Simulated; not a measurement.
# Se2LaRbS, r2SCAN: a self-consistent calculation at fixed positions

Program: an electronic-structure code (development build), plane waves with its own PAW datasets. The cell is a crystal's, with a point defect. It was generated, and needn't be a real material.

## Input

Lengths are in Å, energies in eV and positions fractional. Keys for the starting density, mixing and convergence are left out.

```yaml
crystal:
  lattice:
    - [4.624262, -0.045983, -0.018526]
    - [-2.351954, 4.047036, -0.001545]
    - [-0.006494, -2.704951, 8.272034]
  atoms:
    - { symbol: Se, position: [0.227458, 0.463453, 0.706236] }
    - { symbol: Se, position: [0.758239, 0.525128, 0.292322] }
    - { symbol: La, position: [0.502423, 0.992492, 0.497194] }
    - { symbol: Rb, position: [0.000134, 0.994436, 0.997286] }
    - { symbol: S, position: [0.967265, 0.915264, 0.662372] }
kpoints:
  mp_grid: { grid: [5, 5, 2], shift: [0.5, 0.0, 0.5] }
magnetization:
  spin_polarized: false
scf:
  occupations: { method: gaussian, width: 0.0777 }
  lower_state_search: "off"
hamiltonian:
  pseudopotentials: { kind: paw }
  xc: r2scan
basis:
  ecutwfc: 500
```

## Result

- Free energy: -21411.5472 eV per cell, -4282.3094 eV per atom (its zero depends on the PAW datasets)
- Energy extrapolated to zero smearing: -21411.5472 eV per cell
- Valence electrons: 58
- k-points at the start of the run: 25
- Spin: not polarised

Electrons near each atom are the smooth valence density's integral over a sphere (radii in Å: Se 1.40, La 1.40, Rb 1.40, S 1.32). The spheres may overlap, only waves up to 11 Å⁻¹ are summed, and the values aren't ionic charges.

| Atom | Electrons |
|---|---|
| Se 1 | 15.27 |
| Se 2 | 15.04 |
| La 3 | 8.17 |
| Rb 4 | 7.49 |
| S 5 | 5.64 |

Long-wave Fourier components of the smooth valence density, as its integral over the cell times exp(-iG·r), in electrons:

| h k l | d, Å | Re | Im |
|---|---|---|---|
| 0 0 1 | 8.264 | -12.4 | 4.38 |
| 0 0 2 | 4.132 | -12.2 | -3.26 |
| 1 -1 0 | 3.994 | 5.90 | -1.18 |
| 0 1 -1 | 3.975 | 1.72 | -3.96 |
| 1 0 0 | 3.919 | 5.97 | 1.09 |
| 1 -1 1 | 3.840 | -14.5 | 2.91 |
| 0 1 0 | 3.821 | -10.5 | 1.52 |
| 1 0 -1 | 3.796 | -14.9 | -4.73 |
| 1 -1 -1 | 3.393 | 29.2 | -2.58 |
| 0 1 -2 | 3.383 | 29.1 | 2.46 |
| 1 0 1 | 3.331 | 29.0 | 3.44 |
| 1 -1 2 | 3.127 | 7.69 | -1.55 |
| 1 0 -2 | 3.116 | 7.93 | 2.48 |
| 0 1 1 | 3.116 | 7.52 | 1.71 |

This state isn't known to be the ground state.
